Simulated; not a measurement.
# Co, r2SCAN +U: a self-consistent calculation at fixed positions

Program: an electronic-structure code (development build), plane waves with its own PAW datasets. The system is an isolated atom, molecule or cluster in a periodic box.

## Input

Lengths are in Å, energies in eV and positions fractional. Keys for the starting density, mixing and convergence are left out.

```yaml
crystal:
  lattice:
    - [11.356474, 0.0, 0.0]
    - [0.0, 10.956981, 0.0]
    - [0.0, 0.0, 10.480402]
  atoms:
    - { symbol: Co, position: [0.184847, 0.081209, 0.484817] }
kpoints:
  mp_grid: { grid: [1, 1, 1], shift: [0.0, 0.0, 0.0] }
magnetization:
  spin_polarized: false
scf:
  occupations: { method: fermi_dirac }
  lower_state_search: "off"
hamiltonian:
  pseudopotentials: { kind: paw }
  xc: r2scan
  hubbard:
    projectors: all-electron-ortho-atomic
    sites: [{ species: Co, l: d, u_eff: 4.12 }]
basis:
  ecutwfc: 500
```

## Result

- Free energy: -5123.0786 eV per cell, -5123.0786 eV per atom (its zero depends on the PAW datasets)
- Energy extrapolated to zero smearing: -5123.0087 eV per cell
- Valence electrons: 17
- k-points at the start of the run: 1
- Spin: not polarised

Electrons near each atom are the smooth valence density's integral over a sphere (radii in Å: Co 1.39). The spheres may overlap, only waves up to 11 Å⁻¹ are summed, and the values aren't ionic charges.

| Atom | Electrons |
|---|---|
| Co 1 | 15.80 |

Eigenvalues of the Hubbard occupation matrices (for one spin):

- Co 1 3d: 0.00 0.99 0.99 0.99 1.00

Long-wave Fourier components of the smooth valence density, as its integral over the cell times exp(-iG·r), in electrons:

| h k l | d, Å | Re | Im |
|---|---|---|---|
| 1 0 0 | 11.357 | 6.58 | -15.2 |
| 0 1 0 | 10.957 | 14.4 | -8.07 |
| 0 0 1 | 10.480 | -16.4 | -1.57 |
| 1 1 0 | 7.885 | -1.62 | -16.0 |
| 1 -1 0 | 7.885 | 12.8 | -9.75 |
| 1 0 1 | 7.702 | -7.76 | 14.0 |
| 1 0 -1 | 7.702 | -4.96 | 15.3 |
| 0 1 1 | 7.574 | -14.7 | 6.47 |
| 0 1 -1 | 7.574 | -13.2 | 9.14 |
| 1 1 1 | 6.301 | 0.09 | 15.7 |
| 1 1 -1 | 6.301 | 3.05 | 15.3 |
| 1 -1 1 | 6.301 | -13.3 | 8.25 |
| 1 -1 -1 | 6.301 | -11.5 | 10.6 |
| 2 0 0 | 5.678 | -10.4 | -11.2 |

A later search on this cell and these settings reached a state 90 meV per atom lower, so the state above isn't the ground state.
